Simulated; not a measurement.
# Li4H4Rh, PBEsol with spin-orbit coupling: a self-consistent calculation at fixed positions

Program: an electronic-structure code (development build), plane waves with its own PAW datasets. The cell is strained, with displaced atoms. It was generated, and needn't be a real material.

## Input

Lengths are in Å, energies in eV and positions fractional. Keys for the starting density, mixing and convergence are left out.

```yaml
crystal:
  lattice:
    - [0.002914, 5.3e-05, 4.090577]
    - [3.151571, -3.152177, 2.047493]
    - [3.139229, 3.14275, -2.043003]
  atoms:
    - { symbol: Li, position: [0.199175, 0.201441, 0.613491] }
    - { symbol: Li, position: [0.406448, 0.401689, 0.192493] }
    - { symbol: Li, position: [0.774227, 0.822278, 0.399953] }
    - { symbol: Li, position: [0.611537, 0.5839, 0.820227] }
    - { symbol: H, position: [0.291296, 0.786414, 0.349668] }
    - { symbol: H, position: [0.065708, 0.643702, 0.761273] }
    - { symbol: H, position: [0.710373, 0.228489, 0.642569] }
    - { symbol: H, position: [0.966489, 0.340301, 0.260256] }
    - { symbol: Rh, position: [0.016005, 0.00697, 0.022657] }
kpoints:
  mp_grid: { grid: [5, 4, 4], shift: [0.0, 0.5, 0.5] }
magnetization:
  noncollinear: true
  spin_orbit: true
scf:
  occupations: { method: fermi_dirac }
hamiltonian:
  pseudopotentials: { kind: paw_fr }
  xc: pbesol
total_charge: 1
basis:
  ecutwfc: 420
```

## Result

- Free energy: -7223.7582 eV per cell, -802.6398 eV per atom (its zero depends on the PAW datasets)
- Energy extrapolated to zero smearing: -7223.7533 eV per cell
- Valence electrons: 32
- k-points at the start of the run: 40
- Spin: spinor wavefunctions, with every site's spin moment under 0.01 μB

Electrons near each atom are the smooth valence density's integral over a sphere (radii in Å: Li 1.40, H 0.66, Rh 1.40). The spheres may overlap, only waves up to 11 Å⁻¹ are summed, and the values aren't ionic charges.

| Atom | Electrons |
|---|---|
| Li 1 | 2.85 |
| Li 2 | 2.76 |
| Li 3 | 2.79 |
| Li 4 | 2.77 |
| H 5 | 0.65 |
| H 6 | 0.61 |
| H 7 | 0.62 |
| H 8 | 0.64 |
| Rh 9 | 16.10 |

Long-wave Fourier components of the smooth valence density, as its integral over the cell times exp(-iG·r), in electrons:

| h k l | d, Å | Re | Im |
|---|---|---|---|
| 0 1 0 | 4.456 | 10.9 | -0.99 |
| 0 0 1 | 4.443 | 10.7 | -1.89 |
| 1 1 0 | 3.432 | 10.7 | -1.80 |
| 1 0 0 | 3.430 | 10.5 | -1.08 |
| 1 1 -1 | 3.430 | 11.1 | -0.01 |
| 1 0 -1 | 3.427 | 10.6 | 0.04 |
| 0 1 -1 | 3.147 | 8.20 | 1.55 |
| 0 1 1 | 3.145 | 8.59 | -2.24 |
| 1 2 0 | 2.321 | 5.85 | -1.41 |
| 1 2 -1 | 2.321 | 12.6 | -0.12 |
| 1 -1 0 | 2.320 | 12.6 | -0.20 |
| 1 -1 -1 | 2.319 | 6.24 | 0.15 |
| 1 1 1 | 2.318 | 12.3 | -2.45 |
| 1 0 1 | 2.318 | 6.02 | -1.71 |

This state isn't known to be the ground state.
